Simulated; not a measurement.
# YRu2Ge2, a composed functional: a self-consistent calculation at fixed positions

Program: an electronic-structure code (development build), plane waves with its own PAW datasets. The cell matches entry 1538035 of the Crystallography Open Database, at 1.013 times its volume per atom.

## Input

Lengths are in Å, energies in eV and positions fractional. Keys for the starting density, mixing and convergence are left out.

```yaml
crystal:
  lattice:
    - [-2.12177036, 2.12177036, 4.94008402]
    - [2.12177036, -2.12177036, 4.94008402]
    - [2.12177036, 2.12177036, -4.94008402]
  atoms:
    - { symbol: "Y", position: [0.0, 0.0, 0.0] }
    - { symbol: Ru, position: [0.75, 0.25, 0.5] }
    - { symbol: Ru, position: [0.25, 0.75, 0.5] }
    - { symbol: Ge, position: [0.371, 0.371, 0.0] }
    - { symbol: Ge, position: [0.629, 0.629, 0.0] }
kpoints:
  mp_grid: { grid: [5, 5, 6], shift: [0.5, 0.5, 0.0] }
magnetization:
  spin_polarized: false
scf:
  occupations: { method: fermi_dirac }
  lower_state_search: "off"
hamiltonian:
  pseudopotentials: { kind: paw }
  xc: { exchange: { slater: 0.19, pbe: 0.81 }, correlation: pbe }
basis:
  ecutwfc: 420
```

## Result

- Free energy: -24063.4486 eV per cell, -4812.6897 eV per atom (its zero depends on the PAW datasets)
- Energy extrapolated to zero smearing: -24063.4076 eV per cell
- Valence electrons: 71
- k-points at the start of the run: 48
- Spin: not polarised

Electrons near each atom are the smooth valence density's integral over a sphere (radii in Å: Y 1.40, Ru 1.40, Ge 1.40). The spheres may overlap, only waves up to 11 Å⁻¹ are summed, and the values aren't ionic charges.

| Atom | Electrons |
|---|---|
| Y 1 | 8.74 |
| Ru 2 | 15.36 |
| Ru 3 | 15.36 |
| Ge 4 | 13.54 |
| Ge 5 | 13.54 |

Long-wave Fourier components of the smooth valence density, as its integral over the cell times exp(-iG·r), in electrons:

| h k l | d, Å | Re | Im |
|---|---|---|---|
| 1 1 -1 | 4.940 | -19.6 | 0.00 |
| 0 1 0 | 3.899 | -8.41 | 0.00 |
| 0 1 -1 | 3.899 | -8.41 | 0.00 |
| 1 0 0 | 3.899 | -8.41 | 0.00 |
| 1 0 -1 | 3.899 | -8.41 | 0.00 |
| 0 0 1 | 3.001 | 5.19 | 0.00 |
| 1 -1 0 | 3.001 | 5.19 | 0.00 |
| 1 2 -2 | 2.602 | 17.8 | 0.00 |
| 1 2 -1 | 2.602 | 17.8 | 0.00 |
| 2 1 -2 | 2.602 | 17.8 | 0.00 |
| 2 1 -1 | 2.602 | 17.8 | 0.00 |
| 2 0 -1 | 2.565 | 19.7 | 0.00 |
| 0 2 -1 | 2.565 | 19.7 | 0.00 |
| 1 1 0 | 2.565 | 19.7 | 0.00 |

This state isn't known to be the ground state.
